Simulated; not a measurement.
# SnSe4NiCuHg, r2SCAN +U: a self-consistent calculation at fixed positions

Program: an electronic-structure code (development build), plane waves with its own PAW datasets. The cell is a crystal's, with a point defect. It was generated, and needn't be a real material.

## Input

Lengths are in Å, energies in eV and positions fractional. Keys for the starting density, mixing and convergence are left out.

```yaml
crystal:
  lattice:
    - [0.007846, 5.910217, 0.011542]
    - [5.926355, 0.007846, 0.012796]
    - [2.954568, 2.947727, -5.798683]
  atoms:
    - { symbol: Sn, position: [0.515462, 0.51986, 0.972611] }
    - { symbol: Se, position: [0.413362, 0.398837, 0.702041] }
    - { symbol: Se, position: [0.591026, 0.133577, 0.283463] }
    - { symbol: Se, position: [0.903312, 0.942693, 0.701986] }
    - { symbol: Se, position: [0.131662, 0.650067, 0.244916] }
    - { symbol: Ni, position: [0.778066, 0.240697, 0.531464] }
    - { symbol: Cu, position: [0.265946, 0.753185, 0.509766] }
    - { symbol: Hg, position: [0.007656, 0.957011, 0.998278] }
kpoints:
  mp_grid: { grid: [4, 4, 3], shift: [0.5, 0.0, 0.5] }
magnetization:
  spin_polarized: false
scf:
  occupations: { method: fermi_dirac }
  lower_state_search: "off"
hamiltonian:
  pseudopotentials: { kind: paw }
  xc: r2scan
  hubbard:
    projectors: all-electron-ortho-atomic
    sites:
      - { species: Cu, l: d, u: 3.24, j: 0.96 }
      - { species: Ni, l: d, u: 7.23, j: 0.77 }
total_charge: -2
basis:
  ecutwfc: 500
```

## Result

- Free energy: -54235.9519 eV per cell, -6779.4940 eV per atom (its zero depends on the PAW datasets)
- Energy extrapolated to zero smearing: -54235.9076 eV per cell
- Valence electrons: 137
- k-points at the start of the run: 24
- Spin: not polarised

Electrons near each atom are the smooth valence density's integral over a sphere (radii in Å: Sn 1.40, Se 1.40, Ni 1.38, Cu 1.40, Hg 1.40). The spheres may overlap, only waves up to 11 Å⁻¹ are summed, and the values aren't ionic charges.

| Atom | Electrons |
|---|---|
| Sn 1 | 12.34 |
| Se 2 | 15.23 |
| Se 3 | 15.14 |
| Se 4 | 15.58 |
| Se 5 | 15.37 |
| Ni 6 | 18.11 |
| Cu 7 | 18.63 |
| Hg 8 | 18.84 |

Eigenvalues of the Hubbard occupation matrices (for one spin):

- Ni 6 3d: 0.88 0.93 0.93 0.96 0.96
- Cu 7 3d: 0.98 0.99 0.99 0.99 0.99

Long-wave Fourier components of the smooth valence density, as its integral over the cell times exp(-iG·r), in electrons:

| h k l | d, Å | Re | Im |
|---|---|---|---|
| 0 0 1 | 5.811 | -16.0 | 5.57 |
| 0 1 0 | 5.289 | 9.35 | 4.28 |
| 1 0 0 | 5.276 | 3.94 | -2.68 |
| 0 1 1 | 5.270 | 7.37 | 7.49 |
| 1 0 1 | 5.260 | 1.69 | -0.23 |
| 1 1 1 | 4.190 | -5.38 | 13.1 |
| 1 -1 0 | 4.179 | -6.68 | -2.49 |
| 1 1 0 | 3.408 | 63.5 | 41.2 |
| 1 -1 1 | 3.393 | 39.2 | 34.2 |
| 1 -1 -1 | 3.392 | 52.9 | -51.3 |
| 1 1 2 | 3.389 | 47.6 | -52.7 |
| 0 1 -1 | 3.249 | -4.24 | 6.96 |
| 1 0 -1 | 3.246 | 11.1 | -0.68 |
| 0 1 2 | 3.236 | 2.72 | 6.96 |

This state isn't known to be the ground state.
